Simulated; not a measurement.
# Fe2Rb2S4, PBE +U: a self-consistent calculation at fixed positions

Program: an electronic-structure code (development build), plane waves with its own PAW datasets. The cell is strained, with displaced atoms. It was generated, and needn't be a real material.

## Input

Lengths are in Å, energies in eV and positions fractional. Keys for the starting density, mixing and convergence are left out.

```yaml
crystal:
  lattice:
    - [3.615641, 5.874724, -0.039298]
    - [3.655186, -5.899082, -0.016777]
    - [2.089911, 0.002814, -5.096938]
  atoms:
    - { symbol: Fe, position: [0.989435, 0.979071, 0.741642] }
    - { symbol: Fe, position: [0.002278, 0.003781, 0.267963] }
    - { symbol: Rb, position: [0.365165, 0.649125, 0.752569] }
    - { symbol: Rb, position: [0.644624, 0.350381, 0.267299] }
    - { symbol: S, position: [0.31633, 0.104822, 0.903354] }
    - { symbol: S, position: [0.890945, 0.663778, 0.617239] }
    - { symbol: S, position: [0.686289, 0.896585, 0.089684] }
    - { symbol: S, position: [0.086404, 0.282082, 0.422728] }
kpoints:
  mp_grid: { grid: [3, 3, 4], shift: [0.5, 0.5, 0.0] }
magnetization:
  spin_polarized: true
scf:
  occupations: { method: fermi_dirac, width: 0.0537 }
hamiltonian:
  pseudopotentials: { kind: paw }
  xc: pbe
  hubbard:
    projectors: all-electron-ortho-atomic
    sites:
      - { species: Fe, l: d, u_eff: 4.21 }
      - { species: S, l: p, u_eff: 0.0 }
    v: [{ species: [Fe, S], l: [d, p], v: 0.97, r_cut: 2.589 }]
basis:
  ecutwfc: 420
```

## Result

- Free energy: -19107.0384 eV per cell, -2388.3798 eV per atom (its zero depends on the PAW datasets)
- Energy extrapolated to zero smearing: -19107.0384 eV per cell
- Valence electrons: 74
- k-points at the start of the run: 19
- Spin: collinear
- Total spin moment of the cell: about 0.0 μB

Electrons near each atom are the smooth valence density's integral over a sphere (radii in Å: Fe 1.40, Rb 1.40, S 1.32). The spheres may overlap, only waves up to 11 Å⁻¹ are summed, and the values aren't ionic charges. The spin moments are the program's own, from other spheres that don't overlap.

| Atom | Electrons | Spin moment, μB |
|---|---|---|
| Fe 1 | 15.67 | -3.33 |
| Fe 2 | 15.54 | 3.35 |
| Rb 3 | 7.45 | 0.00 |
| Rb 4 | 7.45 | 0.00 |
| S 5 | 5.27 | 0.03 |
| S 6 | 5.31 | -0.02 |
| S 7 | 5.30 | -0.03 |
| S 8 | 5.47 | 0.01 |

Long-wave Fourier components of the smooth valence density, as its integral over the cell times exp(-iG·r), in electrons:

| h k l | d, Å | Re | Im |
|---|---|---|---|
| 1 -1 0 | 5.887 | 30.0 | -0.98 |
| 0 1 0 | 5.846 | 24.5 | 0.91 |
| 1 0 0 | 5.808 | 23.7 | 1.64 |
| 0 0 1 | 5.081 | -2.66 | 1.25 |
| 0 1 1 | 4.691 | -7.28 | 0.52 |
| 1 0 1 | 4.685 | -0.68 | -0.41 |
| 1 -1 1 | 3.854 | -3.38 | 0.58 |
| 1 -1 -1 | 3.839 | -0.52 | 0.23 |
| 1 1 1 | 3.486 | -5.41 | -0.01 |
| 1 -2 0 | 3.398 | 31.5 | -0.50 |
| 2 -1 0 | 3.376 | 31.0 | -0.62 |
| 1 1 0 | 3.353 | 22.6 | 0.42 |
| 0 1 -1 | 3.323 | 14.7 | 1.95 |
| 1 0 -1 | 3.311 | -15.2 | -0.54 |

This state isn't known to be the ground state.
